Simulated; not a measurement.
# MnAuSb, a composed functional: a self-consistent calculation at fixed positions

Program: an electronic-structure code (development build), plane waves with its own PAW datasets. The cell is strained, with displaced atoms. It was generated, and needn't be a real material.

## Input

Lengths are in Å, energies in eV and positions fractional. Keys for the starting density, mixing and convergence are left out.

```yaml
crystal:
  lattice:
    - [0.023077, 3.135886, 3.154013]
    - [3.107473, 0.030857, 3.146233]
    - [3.114394, 3.135027, 0.023936]
  atoms:
    - { symbol: Mn, position: [0.442012, 0.53339, 0.499201] }
    - { symbol: Au, position: [0.268385, 0.234008, 0.269499] }
    - { symbol: Sb, position: [0.03252, 0.962798, 0.96852] }
kpoints:
  mp_grid: { grid: [5, 5, 5], shift: [0.0, 0.5, 0.0] }
magnetization:
  spin_polarized: false
scf:
  occupations: { method: gaussian, width: 0.011 }
  lower_state_search: "off"
hamiltonian:
  pseudopotentials: { kind: paw }
  xc: { exchange: { slater: 0.66, rpbe: 0.34 }, correlation: pbe }
basis:
  ecutwfc: 420
```

## Result

- Free energy: -23098.3901 eV per cell, -7699.4634 eV per atom (its zero depends on the PAW datasets)
- Energy extrapolated to zero smearing: -23098.3897 eV per cell
- Valence electrons: 49
- k-points at the start of the run: 63
- Spin: not polarised

Electrons near each atom are the smooth valence density's integral over a sphere (radii in Å: Mn 1.40, Au 1.40, Sb 1.40). The spheres may overlap, only waves up to 11 Å⁻¹ are summed, and the values aren't ionic charges.

| Atom | Electrons |
|---|---|
| Mn 1 | 14.32 |
| Au 2 | 18.15 |
| Sb 3 | 13.21 |

Long-wave Fourier components of the smooth valence density, as its integral over the cell times exp(-iG·r), in electrons:

| h k l | d, Å | Re | Im |
|---|---|---|---|
| 1 1 1 | 3.631 | 0.38 | 13.8 |
| 1 0 0 | 3.596 | -2.34 | -19.4 |
| 0 0 1 | 3.595 | -3.21 | -11.3 |
| 0 1 0 | 3.584 | -0.06 | -8.51 |
| 1 1 0 | 3.138 | 7.55 | 2.10 |
| 1 0 1 | 3.120 | 7.28 | 6.68 |
| 0 1 1 | 3.099 | 6.56 | 1.86 |
| 2 1 1 | 2.224 | 21.8 | 2.25 |
| 1 2 1 | 2.211 | 22.3 | 2.17 |
| 1 1 2 | 2.209 | 22.0 | 1.92 |
| 0 1 -1 | 2.201 | 22.5 | 0.28 |
| 1 0 -1 | 2.200 | 21.8 | 0.41 |
| 1 -1 0 | 2.188 | 20.6 | -0.01 |
| 2 2 1 | 1.899 | -2.46 | -7.04 |

This state isn't known to be the ground state.
